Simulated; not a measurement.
# Al4As4, PBE: a self-consistent calculation at fixed positions

Program: an electronic-structure code (development build), plane waves with its own PAW datasets. The cell is strained, with displaced atoms. It was generated, and needn't be a real material.

## Input

Lengths are in Å, energies in eV and positions fractional. Keys for the starting density, mixing and convergence are left out.

```yaml
crystal:
  lattice:
    - [-5.455593, 0.106834, -0.065434]
    - [0.065434, 0.08338, 5.852387]
    - [-2.801913, 6.004169, 2.976857]
  atoms:
    - { symbol: Al, position: [0.98939, 0.991769, 0.999076] }
    - { symbol: Al, position: [0.475369, 0.552915, 0.993662] }
    - { symbol: Al, position: [0.247949, 0.710262, 0.555226] }
    - { symbol: Al, position: [0.743278, 0.278525, 0.496594] }
    - { symbol: As, position: [0.577698, 0.070407, 0.329571] }
    - { symbol: As, position: [0.132301, 0.657581, 0.232864] }
    - { symbol: As, position: [0.846651, 0.884769, 0.755248] }
    - { symbol: As, position: [0.3779, 0.392228, 0.741195] }
kpoints:
  mp_grid: { grid: [4, 4, 3], shift: [0.5, 0.5, 0.5] }
magnetization:
  spin_polarized: false
scf:
  occupations: { method: methfessel_paxton, width: 0.0488 }
  lower_state_search: "off"
hamiltonian:
  pseudopotentials: { kind: paw }
  xc: pbe
basis:
  ecutwfc: 420
```

## Result

- Free energy: -21575.8735 eV per cell, -2696.9842 eV per atom (its zero depends on the PAW datasets)
- Energy extrapolated to zero smearing: -21575.8735 eV per cell
- Valence electrons: 72
- k-points at the start of the run: 24
- Spin: not polarised

Electrons near each atom are the smooth valence density's integral over a sphere (radii in Å: Al 1.40, As 1.40). The spheres may overlap, only waves up to 11 Å⁻¹ are summed, and the values aren't ionic charges.

| Atom | Electrons |
|---|---|
| Al 1 | 2.07 |
| Al 2 | 2.23 |
| Al 3 | 2.49 |
| Al 4 | 2.19 |
| As 5 | 14.23 |
| As 6 | 14.34 |
| As 7 | 14.33 |
| As 8 | 14.44 |

Long-wave Fourier components of the smooth valence density, as its integral over the cell times exp(-iG·r), in electrons:

| h k l | d, Å | Re | Im |
|---|---|---|---|
| 0 0 1 | 5.904 | -5.18 | 2.28 |
| 0 1 1 | 5.303 | 0.04 | 1.53 |
| 0 1 0 | 5.182 | 3.65 | 6.35 |
| 1 0 1 | 5.023 | 2.01 | -3.89 |
| 1 0 0 | 4.879 | -4.62 | -1.96 |
| 1 -1 0 | 4.037 | -0.28 | 3.14 |
| 1 1 1 | 3.941 | -0.20 | 0.03 |
| 1 1 2 | 3.352 | -1.05 | -43.1 |
| 1 -1 1 | 3.345 | 1.50 | 41.2 |
| 1 -1 -1 | 3.320 | 11.2 | -41.2 |
| 0 1 2 | 3.310 | 5.65 | 4.43 |
| 1 0 2 | 3.251 | -8.20 | -4.50 |
| 0 1 -1 | 3.223 | -8.40 | 7.06 |
| 1 1 0 | 3.209 | -1.24 | 39.7 |

This state isn't known to be the ground state.
